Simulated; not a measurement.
# Dy10Ga6, PBE: a self-consistent calculation at fixed positions

Program: an electronic-structure code (development build), plane waves with its own PAW datasets. The cell matches entry 1525046 of the Crystallography Open Database, at 1.004 times its volume per atom.

## Input

Lengths are in Å, energies in eV and positions fractional. Keys for the starting density, mixing and convergence are left out.

```yaml
crystal:
  lattice:
    - [-3.82188977, 3.82188977, 7.02556947]
    - [3.82188977, -3.82188977, 7.02556947]
    - [3.82188977, 3.82188977, -7.02556947]
  atoms:
    - { symbol: Dy, position: [0.816, 0.316, 0.84], spin: 5.0 }
    - { symbol: Dy, position: [0.316, 0.476, 0.5], spin: -5.0 }
    - { symbol: Dy, position: [0.476, 0.976, 0.16], spin: 5.0 }
    - { symbol: Dy, position: [0.976, 0.816, 0.5], spin: -5.0 }
    - { symbol: Dy, position: [0.684, 0.524, 0.5], spin: 5.0 }
    - { symbol: Dy, position: [0.184, 0.684, 0.16], spin: -5.0 }
    - { symbol: Dy, position: [0.024, 0.184, 0.5], spin: 5.0 }
    - { symbol: Dy, position: [0.524, 0.024, 0.84], spin: -5.0 }
    - { symbol: Dy, position: [0.0, 0.0, 0.0], spin: 5.0 }
    - { symbol: Dy, position: [0.5, 0.5, 0.0], spin: -5.0 }
    - { symbol: Ga, position: [0.25, 0.25, 0.0], spin: 0.0 }
    - { symbol: Ga, position: [0.75, 0.75, 0.0], spin: 0.0 }
    - { symbol: Ga, position: [0.878, 0.378, 0.256], spin: 0.0 }
    - { symbol: Ga, position: [0.378, 0.122, 0.5], spin: 0.0 }
    - { symbol: Ga, position: [0.122, 0.622, 0.744], spin: 0.0 }
    - { symbol: Ga, position: [0.622, 0.878, 0.5], spin: 0.0 }
kpoints:
  mp_grid: { grid: [3, 3, 4], shift: [0.5, 0.5, 0.0] }
magnetization:
  spin_polarized: true
scf:
  occupations: { method: fermi_dirac }
hamiltonian:
  pseudopotentials: { kind: paw }
  xc: pbe
basis:
  ecutwfc: 420
```

## Result

- Free energy: -128759.7425 eV per cell, -8047.4839 eV per atom (its zero depends on the PAW datasets)
- Energy extrapolated to zero smearing: -128758.9053 eV per cell
- Valence electrons: 278
- k-points at the start of the run: 19
- Spin: collinear

Electrons near each atom are the smooth valence density's integral over a sphere (radii in Å: Dy 1.40, Ga 1.40). The spheres may overlap, only waves up to 11 Å⁻¹ are summed, and the values aren't ionic charges. The spin moments are the program's own, from other spheres that don't overlap.

| Atom | Electrons | Spin moment, μB |
|---|---|---|
| Dy 1 | 17.80 | 4.69 |
| Dy 2 | 17.80 | -4.69 |
| Dy 3 | 17.80 | 4.69 |
| Dy 4 | 17.80 | -4.69 |
| Dy 5 | 17.80 | 4.69 |
| Dy 6 | 17.80 | -4.69 |
| Dy 7 | 17.80 | 4.69 |
| Dy 8 | 17.80 | -4.69 |
| Dy 9 | 17.84 | 4.66 |
| Dy 10 | 17.84 | -4.66 |
| Ga 11 | 12.04 | 0.00 |
| Ga 12 | 12.04 | 0.00 |
| Ga 13 | 12.24 | 0.00 |
| Ga 14 | 12.24 | 0.00 |
| Ga 15 | 12.24 | 0.00 |
| Ga 16 | 12.24 | 0.00 |

Long-wave Fourier components of the smooth valence density, as its integral over the cell times exp(-iG·r), in electrons:

| h k l | d, Å | Re | Im |
|---|---|---|---|
| 1 1 -1 | 7.026 | 22.6 | 0.00 |
| 0 0 1 | 5.405 | 1.60 | 0.00 |
| 1 -1 0 | 5.405 | 1.59 | 0.00 |
| 1 1 0 | 4.284 | -5.60 | 0.00 |
| 0 2 -1 | 4.284 | -5.61 | 0.00 |
| 1 1 -2 | 4.284 | -5.60 | 0.00 |
| 2 0 -1 | 4.284 | -5.61 | 0.00 |
| 1 -1 1 | 3.822 | -11.3 | 0.00 |
| 1 -1 -1 | 3.822 | -11.3 | 0.00 |
| 2 2 -2 | 3.513 | -9.12 | 0.00 |
| 2 0 0 | 3.357 | 24.2 | 0.00 |
| 0 2 0 | 3.357 | 24.2 | 0.00 |
| 0 2 -2 | 3.357 | 24.2 | 0.00 |
| 2 0 -2 | 3.357 | 24.2 | 0.00 |

This state isn't known to be the ground state. An open f shell has many self-consistent states, and a run often ends in a higher one.
